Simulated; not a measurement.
# AlFOH2, a composed functional: a self-consistent calculation at fixed positions

Program: an electronic-structure code (development build), plane waves with its own PAW datasets. The system is an isolated atom, molecule or cluster in a periodic box.

## Input

Lengths are in Å, energies in eV and positions fractional. Keys for the starting density, mixing and convergence are left out.

```yaml
crystal:
  lattice:
    - [10.029308, 0.0, 0.0]
    - [0.0, 9.943505, 0.0]
    - [0.0, 0.0, 11.67984]
  atoms:
    - { symbol: Al, position: [0.45880616, 0.532965693, 0.452839312] }
    - { symbol: F, position: [0.393927217, 0.602673573, 0.33825953] }
    - { symbol: O, position: [0.525971214, 0.454159519, 0.586138795] }
    - { symbol: H, position: [0.606072783, 0.397326427, 0.591679433] }
    - { symbol: H, position: [0.490181322, 0.457654942, 0.66174047] }
kpoints:
  mp_grid: { grid: [1, 1, 1], shift: [0.0, 0.0, 0.0] }
magnetization:
  spin_polarized: false
scf:
  occupations: { method: fermi_dirac, width: 0.0101 }
  lower_state_search: "off"
hamiltonian:
  pseudopotentials: { kind: paw }
  xc: { exchange: { slater: 0.55, pbe: 0.45 }, correlation: pbesol }
basis:
  ecutwfc: 420
```

## Result

- Free energy: -1902.3663 eV per cell, -380.4733 eV per atom (its zero depends on the PAW datasets)
- Energy extrapolated to zero smearing: -1902.3663 eV per cell
- Valence electrons: 18
- k-points at the start of the run: 1
- Spin: not polarised

Electrons near each atom are the smooth valence density's integral over a sphere (radii in Å: Al 1.40, F 0.96, O 0.95, H 0.66). The spheres may overlap, only waves up to 11 Å⁻¹ are summed, and the values aren't ionic charges.

| Atom | Electrons |
|---|---|
| Al 1 | 3.16 |
| F 2 | 6.72 |
| O 3 | 6.03 |
| H 4 | 0.98 |
| H 5 | 1.06 |

Long-wave Fourier components of the smooth valence density, as its integral over the cell times exp(-iG·r), in electrons:

| h k l | d, Å | Re | Im |
|---|---|---|---|
| 0 0 1 | 11.680 | -12.5 | -2.64 |
| 1 0 0 | 10.029 | -15.2 | -3.61 |
| 0 1 0 | 9.944 | -15.2 | 2.42 |
| 1 0 1 | 7.609 | 6.22 | 2.96 |
| 1 0 -1 | 7.609 | 15.3 | 0.28 |
| 0 1 1 | 7.571 | 15.6 | 0.81 |
| 0 1 -1 | 7.571 | 5.72 | -2.25 |
| 1 1 0 | 7.061 | 16.1 | 1.18 |
| 1 -1 0 | 7.061 | 9.77 | 4.20 |
| 1 1 1 | 6.043 | -11.5 | -3.36 |
| 1 1 -1 | 6.043 | -10.7 | 1.59 |
| 1 -1 1 | 6.043 | 0.14 | -0.04 |
| 1 -1 -1 | 6.043 | -15.0 | -2.83 |
| 0 0 2 | 5.840 | 1.13 | 0.73 |

This state isn't known to be the ground state.
